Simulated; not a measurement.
# Lu4Ru4B8, PBE +U: a self-consistent calculation at fixed positions

Program: an electronic-structure code (development build), plane waves with its own PAW datasets. The cell is strained, with displaced atoms. It was generated, and needn't be a real material.

## Input

Lengths are in Å, energies in eV and positions fractional. Keys for the starting density, mixing and convergence are left out.

```yaml
crystal:
  lattice:
    - [5.744784, -0.165426, 0.079506]
    - [-0.148909, 5.28991, 0.068739]
    - [0.086007, 0.082608, 6.199767]
  atoms:
    - { symbol: Lu, position: [0.008504, 0.250059, 0.173522] }
    - { symbol: Lu, position: [0.499918, 0.764466, 0.658683] }
    - { symbol: Lu, position: [0.509621, 0.263111, 0.341319] }
    - { symbol: Lu, position: [0.981327, 0.755555, 0.830942] }
    - { symbol: Ru, position: [0.170754, 0.235814, 0.692516] }
    - { symbol: Ru, position: [0.315277, 0.743578, 0.190939] }
    - { symbol: Ru, position: [0.684921, 0.258624, 0.808618] }
    - { symbol: Ru, position: [0.802364, 0.759456, 0.328999] }
    - { symbol: B, position: [0.355914, 0.095476, 0.967738] }
    - { symbol: B, position: [0.139092, 0.911899, 0.461426] }
    - { symbol: B, position: [0.856255, 0.398108, 0.541703] }
    - { symbol: B, position: [0.627881, 0.570806, 0.041506] }
    - { symbol: B, position: [0.64869, 0.916868, 0.028977] }
    - { symbol: B, position: [0.861936, 0.077707, 0.535501] }
    - { symbol: B, position: [0.15144, 0.577495, 0.466134] }
    - { symbol: B, position: [0.336713, 0.436941, 0.943317] }
kpoints:
  mp_grid: { grid: [3, 4, 3], shift: [0.0, 0.0, 0.0] }
magnetization:
  spin_polarized: false
scf:
  occupations: { method: fermi_dirac, width: 0.0735 }
  lower_state_search: "off"
hamiltonian:
  pseudopotentials: { kind: paw }
  xc: pbe
  hubbard: { projectors: atomic, sites: [{ species: Ru, l: d, u_eff: 0.97 }] }
basis:
  ecutwfc: 420
```

## Result

- Free energy: -83697.8623 eV per cell, -5231.1164 eV per atom (its zero depends on the PAW datasets)
- Energy extrapolated to zero smearing: -83697.7821 eV per cell
- Valence electrons: 188
- k-points at the start of the run: 19
- Spin: not polarised

Electrons near each atom are the smooth valence density's integral over a sphere (radii in Å: Lu 1.40, Ru 1.40, B 1.15). The spheres may overlap, only waves up to 11 Å⁻¹ are summed, and the values aren't ionic charges.

| Atom | Electrons |
|---|---|
| Lu 1 | 23.18 |
| Lu 2 | 23.23 |
| Lu 3 | 23.17 |
| Lu 4 | 23.20 |
| Ru 5 | 15.64 |
| Ru 6 | 15.59 |
| Ru 7 | 15.65 |
| Ru 8 | 15.53 |
| B 9 | 3.09 |
| B 10 | 3.20 |
| B 11 | 3.37 |
| B 12 | 3.12 |
| B 13 | 3.08 |
| B 14 | 3.36 |
| B 15 | 3.18 |
| B 16 | 3.14 |

Eigenvalues of the Hubbard occupation matrices (for one spin):

- Ru 5 4d: 0.79 0.82 0.83 0.87 0.88
- Ru 6 4d: 0.79 0.82 0.83 0.86 0.88
- Ru 7 4d: 0.79 0.81 0.84 0.87 0.88
- Ru 8 4d: 0.80 0.81 0.83 0.87 0.88

Long-wave Fourier components of the smooth valence density, as its integral over the cell times exp(-iG·r), in electrons:

| h k l | d, Å | Re | Im |
|---|---|---|---|
| 0 0 1 | 6.196 | -4.66 | 0.87 |
| 1 0 0 | 5.736 | 0.09 | 3.34 |
| 0 1 0 | 5.282 | 1.47 | -0.20 |
| 1 0 1 | 4.271 | 21.4 | -0.23 |
| 1 0 -1 | 4.150 | 26.4 | -3.48 |
| 0 1 1 | 4.075 | -23.7 | 2.69 |
| 1 -1 0 | 4.002 | 3.86 | 2.38 |
| 0 1 -1 | 3.966 | 21.4 | -4.33 |
| 1 1 0 | 3.779 | 0.29 | -2.01 |
| 1 -1 -1 | 3.363 | -11.2 | -0.41 |
| 1 -1 1 | 3.361 | -4.53 | -0.49 |
| 1 1 1 | 3.283 | 8.28 | -2.98 |
| 1 1 -1 | 3.172 | 7.78 | 4.25 |
| 0 0 2 | 3.098 | -51.0 | 2.50 |

This state isn't known to be the ground state.
